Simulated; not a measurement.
# Sn2S2Ni3, PBE: a self-consistent calculation at fixed positions

Program: an electronic-structure code (development build), plane waves with its own PAW datasets. The cell is strained, with displaced atoms. It was generated, and needn't be a real material.

## Input

Lengths are in Å, energies in eV and positions fractional. Keys for the starting density, mixing and convergence are left out.

```yaml
crystal:
  lattice:
    - [5.201999, 0.042919, 0.034867]
    - [2.584774, 4.663201, 0.065402]
    - [2.588365, 1.592625, 4.415282]
  atoms:
    - { symbol: Sn, position: [0.507403, 0.482632, 0.504503] }
    - { symbol: S, position: [0.209441, 0.182528, 0.249303] }
    - { symbol: S, position: [0.787969, 0.778182, 0.799184] }
    - { symbol: Sn, position: [0.998675, 0.940549, 0.051484] }
    - { symbol: Ni, position: [0.032523, 0.499418, 0.488201] }
    - { symbol: Ni, position: [0.49619, 0.007035, 0.457711] }
    - { symbol: Ni, position: [0.521386, 0.526471, 0.989532] }
kpoints:
  mp_grid: { grid: [4, 4, 4], shift: [0.0, 0.5, 0.0] }
magnetization:
  spin_polarized: false
scf:
  occupations: { method: fermi_dirac }
  lower_state_search: "off"
hamiltonian:
  pseudopotentials: { kind: paw }
  xc: pbe
basis:
  ecutwfc: 420
```

## Result

- Free energy: -31372.4700 eV per cell, -4481.7814 eV per atom (its zero depends on the PAW datasets)
- Energy extrapolated to zero smearing: -31372.4187 eV per cell
- Valence electrons: 94
- k-points at the start of the run: 32
- Spin: not polarised

Electrons near each atom are the smooth valence density's integral over a sphere (radii in Å: Sn 1.40, S 1.32, Ni 1.38). The spheres may overlap, only waves up to 11 Å⁻¹ are summed, and the values aren't ionic charges.

| Atom | Electrons |
|---|---|
| Sn 1 | 12.32 |
| S 2 | 5.87 |
| S 3 | 5.72 |
| Sn 4 | 12.42 |
| Ni 5 | 18.20 |
| Ni 6 | 18.45 |
| Ni 7 | 18.25 |

Long-wave Fourier components of the smooth valence density, as its integral over the cell times exp(-iG·r), in electrons:

| h k l | d, Å | Re | Im |
|---|---|---|---|
| 0 0 1 | 4.381 | -14.3 | -7.48 |
| 0 1 0 | 4.355 | -13.7 | 4.82 |
| 1 1 1 | 4.314 | 40.5 | -1.46 |
| 1 0 0 | 4.286 | -13.7 | -0.89 |
| 0 1 1 | 3.820 | -1.67 | 0.82 |
| 1 0 1 | 3.723 | -3.10 | 4.48 |
| 1 1 0 | 3.718 | -2.76 | 2.24 |
| 1 1 2 | 2.679 | 5.68 | -10.3 |
| 1 2 1 | 2.665 | 4.06 | 13.6 |
| 1 0 -1 | 2.664 | 5.75 | 5.92 |
| 0 1 -1 | 2.662 | 4.78 | 12.7 |
| 1 -1 0 | 2.654 | 5.45 | -1.98 |
| 2 1 1 | 2.601 | 4.43 | -2.55 |
| 0 1 2 | 2.303 | -14.8 | 2.40 |

This state isn't known to be the ground state.
